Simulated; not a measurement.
# CdN2Br2Pt6Ta2, a composed functional: a self-consistent calculation at fixed positions

Program: an electronic-structure code (development build), plane waves with its own PAW datasets. The cell is a stack of two films. It was generated, and needn't be a real material.

## Input

Lengths are in Å, energies in eV and positions fractional. Keys for the starting density, mixing and convergence are left out.

```yaml
crystal:
  lattice:
    - [4.365375, -0.047236, 0.098463]
    - [-0.059356, 5.281949, -0.167472]
    - [0.273638, -0.370383, 11.692075]
  atoms:
    - { symbol: Cd, position: [0.649169, 0.03461, 0.258993] }
    - { symbol: "N", position: [0.619832, 0.259695, 0.146703] }
    - { symbol: "N", position: [0.645663, 0.770335, 0.384095] }
    - { symbol: Br, position: [0.136388, 0.278545, 0.380396] }
    - { symbol: Br, position: [0.119716, 0.775939, 0.144308] }
    - { symbol: Pt, position: [0.077962, 0.650235, 0.586451] }
    - { symbol: Pt, position: [0.58926, 0.927909, 0.803297] }
    - { symbol: Pt, position: [0.599784, 0.44305, 0.694297] }
    - { symbol: Pt, position: [0.597462, 0.412371, 0.921202] }
    - { symbol: Pt, position: [0.086266, 0.118556, 0.920362] }
    - { symbol: Pt, position: [0.081135, 0.132824, 0.681851] }
    - { symbol: Ta, position: [0.573289, 0.943361, 0.581701] }
    - { symbol: Ta, position: [0.076683, 0.64733, 0.804891] }
kpoints:
  mp_grid: { grid: [4, 4, 2], shift: [0.0, 0.0, 0.0] }
magnetization:
  spin_polarized: false
scf:
  occupations: { method: fermi_dirac }
  lower_state_search: "off"
hamiltonian:
  pseudopotentials: { kind: paw }
  xc: { exchange: r2scan, correlation: pbe }
basis:
  ecutwfc: 500
```

## Result

- Free energy: -109707.4112 eV per cell, -8439.0316 eV per atom (its zero depends on the PAW datasets)
- Energy extrapolated to zero smearing: -109707.1988 eV per cell
- Valence electrons: 178
- k-points at the start of the run: 20
- Spin: not polarised

Electrons near each atom are the smooth valence density's integral over a sphere (radii in Å: Cd 1.40, N 1.02, Br 1.40, Pt 1.40, Ta 1.40). The spheres may overlap, only waves up to 11 Å⁻¹ are summed, and the values aren't ionic charges.

| Atom | Electrons |
|---|---|
| Cd 1 | 19.14 |
| N 2 | 4.48 |
| N 3 | 4.43 |
| Br 4 | 6.00 |
| Br 5 | 5.98 |
| Pt 6 | 17.10 |
| Pt 7 | 17.23 |
| Pt 8 | 17.21 |
| Pt 9 | 16.89 |
| Pt 10 | 16.92 |
| Pt 11 | 17.21 |
| Ta 12 | 11.03 |
| Ta 13 | 11.17 |

Long-wave Fourier components of the smooth valence density, as its integral over the cell times exp(-iG·r), in electrons:

| h k l | d, Å | Re | Im |
|---|---|---|---|
| 0 0 1 | 11.666 | -0.89 | 55.3 |
| 0 0 2 | 5.833 | -32.2 | 0.17 |
| 0 1 0 | 5.273 | 19.2 | -7.86 |
| 0 1 -1 | 4.922 | 2.30 | -2.41 |
| 0 1 1 | 4.696 | -0.86 | -30.4 |
| 1 0 0 | 4.361 | -6.89 | 15.4 |
| 1 0 1 | 4.147 | 4.04 | 11.4 |
| 0 1 -2 | 4.040 | -25.6 | -3.73 |
| 1 0 -1 | 4.026 | -13.9 | -5.32 |
| 0 0 3 | 3.889 | 8.51 | 31.5 |
| 0 1 2 | 3.795 | -9.49 | 7.09 |
| 1 0 2 | 3.571 | 7.83 | -24.5 |
| 1 0 -2 | 3.420 | 19.8 | -7.94 |
| 1 -1 0 | 3.394 | -4.35 | 1.32 |

This state isn't known to be the ground state.
